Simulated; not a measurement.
# Cu2TmPd, PBE: a self-consistent calculation at fixed positions

Program: an electronic-structure code (development build), plane waves with its own PAW datasets. The cell is a known structure type with other elements put in, then strained and with its atoms displaced. It was generated, and needn't be a real material.

## Input

Lengths are in Å, energies in eV and positions fractional. Keys for the starting density, mixing and convergence are left out.

```yaml
crystal:
  lattice:
    - [-0.001534, 3.088239, 3.086944]
    - [3.083769, 0.002614, 3.082796]
    - [3.085516, 3.085839, 0.000866]
  atoms:
    - { symbol: Cu, position: [0.211926, 0.287725, 0.266713] }
    - { symbol: Cu, position: [0.773853, 0.729791, 0.785226] }
    - { symbol: Tm, position: [0.524672, 0.531101, 0.470268] }
    - { symbol: Pd, position: [0.049071, 0.011996, 0.936521] }
kpoints:
  mp_grid: { grid: [5, 5, 5], shift: [0.5, 0.5, 0.0] }
magnetization:
  spin_polarized: true
scf:
  occupations: { method: fermi_dirac }
hamiltonian:
  pseudopotentials: { kind: paw }
  xc: pbe
basis:
  ecutwfc: 420
```

## Result

- Free energy: -33134.9405 eV per cell, -8283.7351 eV per atom (its zero depends on the PAW datasets)
- Energy extrapolated to zero smearing: -33134.8136 eV per cell
- Valence electrons: 79
- k-points at the start of the run: 63
- Spin: collinear
- Total spin moment of the cell: about 1.4 μB

Electrons near each atom are the smooth valence density's integral over a sphere (radii in Å: Cu 1.40, Tm 1.40, Pd 1.40). The spheres may overlap, only waves up to 11 Å⁻¹ are summed, and the values aren't ionic charges. The spin moments are the program's own, from other spheres that don't overlap.

| Atom | Electrons | Spin moment, μB |
|---|---|---|
| Cu 1 | 18.90 | 0.00 |
| Cu 2 | 18.87 | 0.00 |
| Tm 3 | 21.21 | 1.45 |
| Pd 4 | 17.58 | 0.00 |

Long-wave Fourier components of the smooth valence density, as its integral over the cell times exp(-iG·r), in electrons:

| h k l | d, Å | Re | Im |
|---|---|---|---|
| 1 0 0 | 3.566 | 1.54 | -1.06 |
| 1 1 1 | 3.563 | -6.05 | 3.40 |
| 0 0 1 | 3.562 | -3.03 | 1.62 |
| 0 1 0 | 3.559 | -9.47 | 2.67 |
| 1 0 1 | 3.086 | -0.52 | 4.97 |
| 0 1 1 | 3.085 | -1.30 | 10.0 |
| 1 1 0 | 3.084 | -3.44 | -9.67 |
| 2 1 1 | 2.183 | 43.1 | -9.33 |
| 1 0 -1 | 2.183 | 41.6 | -4.63 |
| 1 1 2 | 2.182 | 42.8 | -4.30 |
| 1 -1 0 | 2.182 | 43.0 | 0.83 |
| 1 2 1 | 2.180 | 43.5 | -10.4 |
| 0 1 -1 | 2.180 | 42.4 | -5.92 |
| 2 0 1 | 1.862 | -13.5 | 0.57 |

This state isn't known to be the ground state. An open f shell has many self-consistent states, and a run often ends in a higher one.
